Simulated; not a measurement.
# Ca4Ga4Sn4, PBE: a self-consistent calculation at fixed positions

Program: an electronic-structure code (development build), plane waves with its own PAW datasets. The cell is a known structure type with other elements put in, then strained and with its atoms displaced. It was generated, and needn't be a real material.

## Input

Lengths are in Å, energies in eV and positions fractional. Keys for the starting density, mixing and convergence are left out.

```yaml
crystal:
  lattice:
    - [4.414813, -0.003023, -0.0287]
    - [-2.210025, 3.793235, 0.011252]
    - [-0.11762, -0.01466, 17.973919]
  atoms:
    - { symbol: Ca, position: [0.007014, 0.994613, 0.249771] }
    - { symbol: Ca, position: [0.988366, 0.984739, 0.752223] }
    - { symbol: Ga, position: [0.338971, 0.679941, 0.148888] }
    - { symbol: Ga, position: [0.660593, 0.332725, 0.647035] }
    - { symbol: Ga, position: [0.335091, 0.666561, 0.355429] }
    - { symbol: Ga, position: [0.669277, 0.339839, 0.853644] }
    - { symbol: Sn, position: [0.339243, 0.681129, 0.614632] }
    - { symbol: Sn, position: [0.669819, 0.323914, 0.116314] }
    - { symbol: Sn, position: [0.339917, 0.667195, 0.885396] }
    - { symbol: Sn, position: [0.667717, 0.318881, 0.386281] }
    - { symbol: Ca, position: [0.000485, 0.001002, 0.998517] }
    - { symbol: Ca, position: [0.997324, 0.002302, 0.500062] }
kpoints:
  mp_grid: { grid: [5, 5, 1], shift: [0.0, 0.5, 0.5] }
magnetization:
  spin_polarized: false
scf:
  occupations: { method: fermi_dirac, width: 0.013 }
  lower_state_search: "off"
hamiltonian:
  pseudopotentials: { kind: paw }
  xc: pbe
basis:
  ecutwfc: 420
```

## Result

- Free energy: -46501.6070 eV per cell, -3875.1339 eV per atom (its zero depends on the PAW datasets)
- Energy extrapolated to zero smearing: -46501.6051 eV per cell
- Valence electrons: 148
- k-points at the start of the run: 13
- Spin: not polarised

Electrons near each atom are the smooth valence density's integral over a sphere (radii in Å: Ca 1.40, Ga 1.40, Sn 1.40). The spheres may overlap, only waves up to 11 Å⁻¹ are summed, and the values aren't ionic charges.

| Atom | Electrons |
|---|---|
| Ca 1 | 8.48 |
| Ca 2 | 8.49 |
| Ga 3 | 12.16 |
| Ga 4 | 12.14 |
| Ga 5 | 12.15 |
| Ga 6 | 12.16 |
| Sn 7 | 12.46 |
| Sn 8 | 12.46 |
| Sn 9 | 12.47 |
| Sn 10 | 12.47 |
| Ca 11 | 8.41 |
| Ca 12 | 8.42 |

Long-wave Fourier components of the smooth valence density, as the integral over the cell of the density times exp(-iG·r), in electrons:

| h k l | d, Å | Re | Im |
|---|---|---|---|
| 0 0 1 | 17.973 | -0.23 | 0.04 |
| 0 0 2 | 8.986 | -6.70 | 0.55 |
| 0 0 3 | 5.991 | -1.18 | 0.38 |
| 0 0 4 | 4.493 | -48.8 | 1.74 |
| 1 -1 0 | 3.817 | -14.9 | -0.10 |
| 1 0 0 | 3.813 | -14.6 | 0.95 |
| 0 1 0 | 3.792 | -11.1 | 1.05 |
| 1 -1 -1 | 3.742 | -5.66 | -1.85 |
| 1 0 -1 | 3.739 | 7.01 | 0.64 |
| 1 -1 1 | 3.726 | 6.87 | 1.41 |
| 1 0 1 | 3.721 | -6.09 | -0.01 |
| 0 1 -1 | 3.711 | -5.25 | 1.23 |
| 0 1 1 | 3.709 | 4.60 | -0.98 |
| 0 0 5 | 3.595 | 1.95 | 0.46 |

This state isn't known to be the ground state.
